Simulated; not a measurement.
# Ag3Tb3Ge2, r2SCAN: a self-consistent calculation at fixed positions

Program: an electronic-structure code (development build), plane waves with its own PAW datasets. The cell is a crystal's, with a point defect. It was generated, and needn't be a real material.

## Input

Lengths are in Å, energies in eV and positions fractional. Keys for the starting density, mixing and convergence are left out.

```yaml
crystal:
  lattice:
    - [7.383343, -0.116467, 0.002585]
    - [-3.792535, 6.520947, -0.19112]
    - [0.001496, -0.126864, 4.160639]
  atoms:
    - { symbol: Ag, position: [0.016244, 0.025413, 0.00392] }
    - { symbol: Tb, position: [0.560824, 0.980756, 0.036265] }
    - { symbol: Tb, position: [0.414491, 0.402242, 0.013009] }
    - { symbol: Tb, position: [0.000934, 0.590083, 0.050154] }
    - { symbol: Ge, position: [0.760269, 0.714626, 0.475385] }
    - { symbol: Ge, position: [0.043732, 0.249684, 0.412892] }
    - { symbol: Ag, position: [0.3674, 0.652388, 0.524754] }
    - { symbol: Ag, position: [0.65597, 0.357722, 0.572647] }
kpoints:
  mp_grid: { grid: [3, 3, 4], shift: [0.0, 0.5, 0.0] }
magnetization:
  spin_polarized: false
scf:
  occupations: { method: fermi_dirac, width: 0.1141 }
  lower_state_search: standard
hamiltonian:
  pseudopotentials: { kind: paw }
  xc: r2scan
basis:
  ecutwfc: 500
```

## Result

- Free energy: -61272.1309 eV per cell, -7659.0164 eV per atom (its zero depends on the PAW datasets)
- Energy extrapolated to zero smearing: -61271.8076 eV per cell
- Valence electrons: 142
- k-points at the start of the run: 19
- Spin: not polarised

Electrons near each atom are the smooth valence density's integral over a sphere (radii in Å: Ag 1.40, Tb 1.40, Ge 1.40). The spheres may overlap, only waves up to 11 Å⁻¹ are summed, and the values aren't ionic charges.

| Atom | Electrons |
|---|---|
| Ag 1 | 18.21 |
| Tb 2 | 16.71 |
| Tb 3 | 16.88 |
| Tb 4 | 16.75 |
| Ge 5 | 12.98 |
| Ge 6 | 13.03 |
| Ag 7 | 18.25 |
| Ag 8 | 18.31 |

Long-wave Fourier components of the smooth valence density, as its integral over the cell times exp(-iG·r), in electrons:

| h k l | d, Å | Re | Im |
|---|---|---|---|
| 1 -1 0 | 6.495 | 12.0 | 7.92 |
| 0 1 0 | 6.452 | -17.6 | -1.05 |
| 1 0 0 | 6.322 | -4.00 | 6.61 |
| 0 0 1 | 4.155 | 6.92 | -7.72 |
| 1 -2 0 | 3.768 | 9.80 | 24.9 |
| 2 -1 0 | 3.690 | 35.2 | -7.56 |
| 1 1 0 | 3.666 | 10.3 | 3.84 |
| 0 1 -1 | 3.592 | 22.6 | -0.57 |
| 1 -1 1 | 3.548 | 7.61 | -8.71 |
| 1 0 -1 | 3.521 | 13.3 | -0.35 |
| 1 -1 -1 | 3.454 | -8.06 | -6.79 |
| 1 0 1 | 3.426 | 7.41 | -22.2 |
| 0 1 1 | 3.402 | 23.8 | -7.81 |
| 2 -2 0 | 3.248 | 14.1 | 1.96 |

This state isn't known to be the ground state.
